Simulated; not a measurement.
# AgCd2AuH, HSE06 with spin-orbit coupling: a self-consistent calculation at fixed positions

Program: an electronic-structure code (development build), plane waves with its own PAW datasets. The cell is a crystal's, with a point defect. It was generated, and needn't be a real material.

## Input

Lengths are in Å, energies in eV and positions fractional. Keys for the starting density, mixing and convergence are left out.

```yaml
crystal:
  lattice:
    - [-0.001494, 3.522813, 3.527165]
    - [3.520014, 0.00184, 3.523831]
    - [3.518056, 3.51752, 0.003799]
  atoms:
    - { symbol: Ag, position: [0.997435, 0.006443, 0.009603] }
    - { symbol: Cd, position: [0.26146, 0.22671, 0.272581] }
    - { symbol: Cd, position: [0.757355, 0.728141, 0.743689] }
    - { symbol: Au, position: [0.483906, 0.492733, 0.50211] }
    - { symbol: H, position: [0.644666, 0.385757, 0.139528] }
kpoints:
  mp_grid: { grid: [3, 3, 3], shift: [0, 0, 0] }
magnetization:
  noncollinear: true
  spin_orbit: true
scf:
  occupations: { method: fermi_dirac }
hamiltonian:
  pseudopotentials: { kind: paw_fr }
  xc: hse06
basis:
  ecutwfc: 420
```

## Result

The hybrid ran on the mesh above. Its free energy and density were then corrected to a 5×5×5 mesh, by adding the change that a PBE run showed between the two meshes.

- Free energy: -37288.3134 eV per cell, -7457.6627 eV per atom (its zero depends on the PAW datasets)
- Valence electrons: 79
- k-points at the start of the run: 14
- Spin: spinor wavefunctions, with every site's spin moment under 0.01 μB

Electrons near each atom are the smooth valence density's integral over a sphere (radii in Å: Ag 1.40, Cd 1.40, Au 1.40, H 0.66). The spheres may overlap, only waves up to 11 Å⁻¹ are summed, and the values aren't ionic charges.

| Atom | Electrons |
|---|---|
| Ag 1 | 17.99 |
| Cd 2 | 18.65 |
| Cd 3 | 18.69 |
| Au 4 | 17.81 |
| H 5 | 0.68 |

Long-wave Fourier components of the smooth valence density, as the integral over the cell of the density times exp(-iG·r), in electrons:

| h k l | d, Å | Re | Im |
|---|---|---|---|
| 1 0 0 | 4.069 | -0.24 | -0.60 |
| 1 1 1 | 4.067 | 4.12 | -3.76 |
| 0 1 0 | 4.064 | 0.12 | -1.75 |
| 0 0 1 | 4.061 | -1.86 | -1.13 |
| 1 1 0 | 3.524 | -1.67 | -0.99 |
| 0 1 1 | 3.520 | -2.83 | -3.58 |
| 1 0 1 | 3.519 | -1.89 | 4.48 |
| 2 1 1 | 2.493 | 43.5 | 1.40 |
| 1 2 1 | 2.490 | 42.5 | 4.57 |
| 1 0 -1 | 2.490 | 42.9 | 1.76 |
| 1 -1 0 | 2.490 | 43.1 | -4.06 |
| 0 1 -1 | 2.487 | 43.1 | 4.63 |
| 1 1 2 | 2.487 | 42.8 | -1.38 |
| 2 1 0 | 2.126 | 1.82 | -1.55 |

This state isn't known to be the ground state.
